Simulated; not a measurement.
# Ag9AuLu2, a composed functional: a self-consistent calculation at fixed positions

Program: an electronic-structure code (development build), plane waves with its own PAW datasets. The cell is a crystal's, with a point defect. It was generated, and needn't be a real material.

## Input

Lengths are in Å, energies in eV and positions fractional. Keys for the starting density, mixing and convergence are left out.

```yaml
crystal:
  lattice:
    - [5.698959, -0.06501, 0.150971]
    - [-2.90578, 4.79539, -0.033609]
    - [0.249367, 0.079871, 9.476897]
  atoms:
    - { symbol: Ag, position: [0.316095, 0.653943, 0.666883] }
    - { symbol: Ag, position: [0.71907, 0.346781, 0.135837] }
    - { symbol: Ag, position: [0.101016, 0.806008, 0.979834] }
    - { symbol: Ag, position: [0.323502, 0.118105, 0.43979] }
    - { symbol: Ag, position: [0.145266, 0.324578, 0.971079] }
    - { symbol: Au, position: [0.819647, 0.16213, 0.45919] }
    - { symbol: Ag, position: [0.653645, 0.82537, 0.926318] }
    - { symbol: Ag, position: [0.811138, 0.646518, 0.43067] }
    - { symbol: Ag, position: [0.960253, 0.962149, 0.207101] }
    - { symbol: Ag, position: [0.984129, 0.012366, 0.703586] }
    - { symbol: Lu, position: [0.351214, 0.702455, 0.243005] }
    - { symbol: Lu, position: [0.6372, 0.294654, 0.762864] }
kpoints:
  mp_grid: { grid: [4, 4, 2], shift: [0.0, 0.5, 0.0] }
magnetization:
  spin_polarized: false
scf:
  occupations: { method: fermi_dirac }
  lower_state_search: "off"
hamiltonian:
  pseudopotentials: { kind: paw }
  xc: { exchange: { rpw86: 0.86, rpbe: 0.14 }, correlation: vwn5 }
basis:
  ecutwfc: 420
```

## Result

- Free energy: -112237.1505 eV per cell, -9353.0959 eV per atom (its zero depends on the PAW datasets)
- Energy extrapolated to zero smearing: -112237.0758 eV per cell
- Valence electrons: 240
- k-points at the start of the run: 16
- Spin: not polarised

Electrons near each atom are the smooth valence density's integral over a sphere (radii in Å: Ag 1.40, Au 1.40, Lu 1.40). The spheres may overlap, only waves up to 11 Å⁻¹ are summed, and the values aren't ionic charges.

| Atom | Electrons |
|---|---|
| Ag 1 | 17.94 |
| Ag 2 | 18.03 |
| Ag 3 | 18.20 |
| Ag 4 | 18.12 |
| Ag 5 | 18.15 |
| Au 6 | 17.86 |
| Ag 7 | 18.20 |
| Ag 8 | 18.16 |
| Ag 9 | 18.23 |
| Ag 10 | 18.13 |
| Lu 11 | 22.69 |
| Lu 12 | 22.66 |

Long-wave Fourier components of the smooth valence density, as its integral over the cell times exp(-iG·r), in electrons:

| h k l | d, Å | Re | Im |
|---|---|---|---|
| 0 0 1 | 9.466 | 6.79 | -3.36 |
| 1 -1 0 | 4.938 | 2.35 | 1.61 |
| 1 0 0 | 4.835 | 15.0 | 11.3 |
| 0 1 0 | 4.761 | 17.2 | 6.12 |
| 0 0 2 | 4.733 | -3.12 | 8.07 |
| 1 -1 1 | 4.445 | -2.98 | 12.6 |
| 1 0 1 | 4.404 | 4.38 | -11.1 |
| 1 -1 -1 | 4.314 | 4.73 | 6.92 |
| 0 1 1 | 4.285 | 7.78 | 9.86 |
| 0 1 -1 | 4.223 | -22.7 | 9.77 |
| 1 0 -1 | 4.214 | 11.4 | 1.25 |
| 1 -1 2 | 3.481 | 17.0 | 3.52 |
| 1 0 2 | 3.478 | 11.7 | -6.39 |
| 0 1 2 | 3.388 | 1.66 | 0.63 |

This state isn't known to be the ground state.
